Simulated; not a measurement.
# KAlS2O8In2I2, r2SCAN: a self-consistent calculation at fixed positions

Program: an electronic-structure code (development build), plane waves with its own PAW datasets. The cell is a stack of two films. It was generated, and needn't be a real material.

## Input

Lengths are in Å, energies in eV and positions fractional. Keys for the starting density, mixing and convergence are left out.

```yaml
crystal:
  lattice:
    - [4.45171, -0.005939, -0.00027]
    - [-0.009815, 7.356111, -0.025504]
    - [-0.000515, -0.029437, 8.444945]
  atoms:
    - { symbol: K, position: [0.158325, 0.546156, 0.414791] }
    - { symbol: Al, position: [0.156061, 0.04754, 0.419998] }
    - { symbol: S, position: [0.171488, 0.772533, 0.085379] }
    - { symbol: S, position: [0.655748, 0.326654, 0.244425] }
    - { symbol: O, position: [0.171043, 0.562449, 0.079672] }
    - { symbol: O, position: [0.658685, 0.5352, 0.251458] }
    - { symbol: O, position: [0.839763, 0.869221, 0.073407] }
    - { symbol: O, position: [0.323773, 0.869047, 0.238198] }
    - { symbol: O, position: [0.821346, 0.865489, 0.424716] }
    - { symbol: O, position: [0.813856, 0.231667, 0.082047] }
    - { symbol: O, position: [0.831633, 0.226409, 0.409192] }
    - { symbol: O, position: [0.340259, 0.233769, 0.253112] }
    - { symbol: In, position: [0.615008, 0.042538, 0.66835] }
    - { symbol: In, position: [0.123303, 0.53997, 0.800984] }
    - { symbol: I, position: [0.614202, 0.423795, 0.663784] }
    - { symbol: I, position: [0.137431, 0.926957, 0.798891] }
kpoints:
  mp_grid: { grid: [4, 3, 2], shift: [0.0, 0.0, 0.0] }
magnetization:
  spin_polarized: false
scf:
  occupations: { method: fermi_dirac }
  lower_state_search: "off"
hamiltonian:
  pseudopotentials: { kind: paw }
  xc: r2scan
basis:
  ecutwfc: 500
```

## Result

- Free energy: -34711.2204 eV per cell, -2169.4513 eV per atom (its zero depends on the PAW datasets)
- Energy extrapolated to zero smearing: -34711.1512 eV per cell
- Valence electrons: 132
- k-points at the start of the run: 14
- Spin: not polarised

Electrons near each atom are the smooth valence density's integral over a sphere (radii in Å: K 1.40, Al 1.40, S 1.32, O 0.95, In 1.40, I 1.40). The spheres may overlap, only waves up to 11 Å⁻¹ are summed, and the values aren't ionic charges.

| Atom | Electrons |
|---|---|
| K 1 | 7.94 |
| Al 2 | 2.18 |
| S 3 | 7.38 |
| S 4 | 7.70 |
| O 5 | 5.81 |
| O 6 | 5.80 |
| O 7 | 5.65 |
| O 8 | 5.73 |
| O 9 | 5.48 |
| O 10 | 5.59 |
| O 11 | 5.74 |
| O 12 | 5.83 |
| In 13 | 11.55 |
| In 14 | 11.54 |
| I 15 | 15.26 |
| I 16 | 15.21 |

Long-wave Fourier components of the smooth valence density, as its integral over the cell times exp(-iG·r), in electrons:

| h k l | d, Å | Re | Im |
|---|---|---|---|
| 0 0 1 | 8.445 | -4.15 | 5.01 |
| 0 1 0 | 7.356 | -4.01 | 0.91 |
| 0 1 -1 | 5.566 | 5.29 | 7.31 |
| 0 1 1 | 5.528 | 0.48 | 15.9 |
| 1 0 0 | 4.452 | 6.52 | 1.10 |
| 0 0 2 | 4.222 | -28.3 | -7.91 |
| 1 0 -1 | 3.938 | 9.35 | -14.3 |
| 1 0 1 | 3.938 | 15.6 | -12.4 |
| 1 -1 0 | 3.813 | -16.2 | -12.7 |
| 1 1 0 | 3.804 | 22.4 | 18.2 |
| 0 2 0 | 3.678 | 22.2 | 15.7 |
| 0 1 -2 | 3.673 | 8.83 | 1.97 |
| 0 1 2 | 3.651 | -6.34 | 5.36 |
| 1 -1 1 | 3.480 | 5.46 | -4.77 |

This state isn't known to be the ground state.
